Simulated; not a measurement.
# EuRe, a composed functional +U: a self-consistent calculation at fixed positions

Program: an electronic-structure code (development build), plane waves with its own PAW datasets. The cell is a known structure type with other elements put in, at an estimated volume. It was generated, and needn't be a real material.

## Input

Lengths are in Å, energies in eV and positions fractional. Keys for the starting density, mixing and convergence are left out.

```yaml
crystal:
  lattice:
    - [0.0, 3.104373, 3.104373]
    - [3.104373, 0.0, 3.104373]
    - [3.104373, 3.104373, 0.0]
  atoms:
    - { symbol: Eu, position: [0.0, 0.0, 0.0] }
    - { symbol: Re, position: [0.5, 0.5, 0.5] }
kpoints:
  mp_grid: { grid: [5, 5, 5], shift: [0.0, 0.0, 0.0] }
magnetization:
  spin_polarized: false
scf:
  occupations: { method: fermi_dirac }
hamiltonian:
  pseudopotentials: { kind: paw }
  xc: { exchange: r2scan, correlation: pbe }
  hubbard:
    projectors: all-electron-ortho-atomic
    sites:
      - { species: Eu, l: f, u_eff: 2.92 }
      - { species: Re, l: d, u_eff: 3.47 }
basis:
  ecutwfc: 500
```

## Result

- Free energy: -19642.9548 eV per cell, -9821.4774 eV per atom (its zero depends on the PAW datasets)
- Energy extrapolated to zero smearing: -19642.9218 eV per cell
- Valence electrons: 32
- k-points at the start of the run: 63 (the crystal's symmetry wasn't imposed)
- Spin: not polarised

Electrons near each atom are the smooth valence density's integral over a sphere (radii in Å: Eu 1.40, Re 1.40). The spheres may overlap, only waves up to 11 Å⁻¹ are summed, and the values aren't ionic charges.

| Atom | Electrons |
|---|---|
| Eu 1 | 14.60 |
| Re 2 | 13.38 |

Eigenvalues of the Hubbard occupation matrices (for one spin):

- Eu 1 4f: 0.01 0.01 0.03 0.03 0.99 0.99 0.99
- Re 2 5d: 0.17 0.25 0.76 0.89 0.90

Long-wave Fourier components of the smooth valence density, as its integral over the cell times exp(-iG·r), in electrons:

| h k l | d, Å | Re | Im |
|---|---|---|---|
| 0 0 1 | 3.585 | 1.24 | 0.00 |
| 0 1 0 | 3.585 | 1.17 | 0.00 |
| 1 0 0 | 3.585 | 1.20 | 0.00 |
| 1 1 1 | 3.585 | 1.24 | 0.00 |
| 0 1 1 | 3.104 | 18.3 | 0.00 |
| 1 0 1 | 3.104 | 18.3 | 0.00 |
| 1 1 0 | 3.104 | 18.2 | 0.00 |
| 0 1 -1 | 2.195 | 12.1 | 0.00 |
| 1 0 -1 | 2.195 | 12.1 | 0.00 |
| 1 1 2 | 2.195 | 11.9 | 0.00 |
| 1 2 1 | 2.195 | 12.1 | 0.00 |
| 1 -1 0 | 2.195 | 12.3 | 0.00 |
| 2 1 1 | 2.195 | 12.1 | 0.00 |
| 0 1 2 | 1.872 | 1.15 | 0.00 |

This state isn't known to be the ground state.
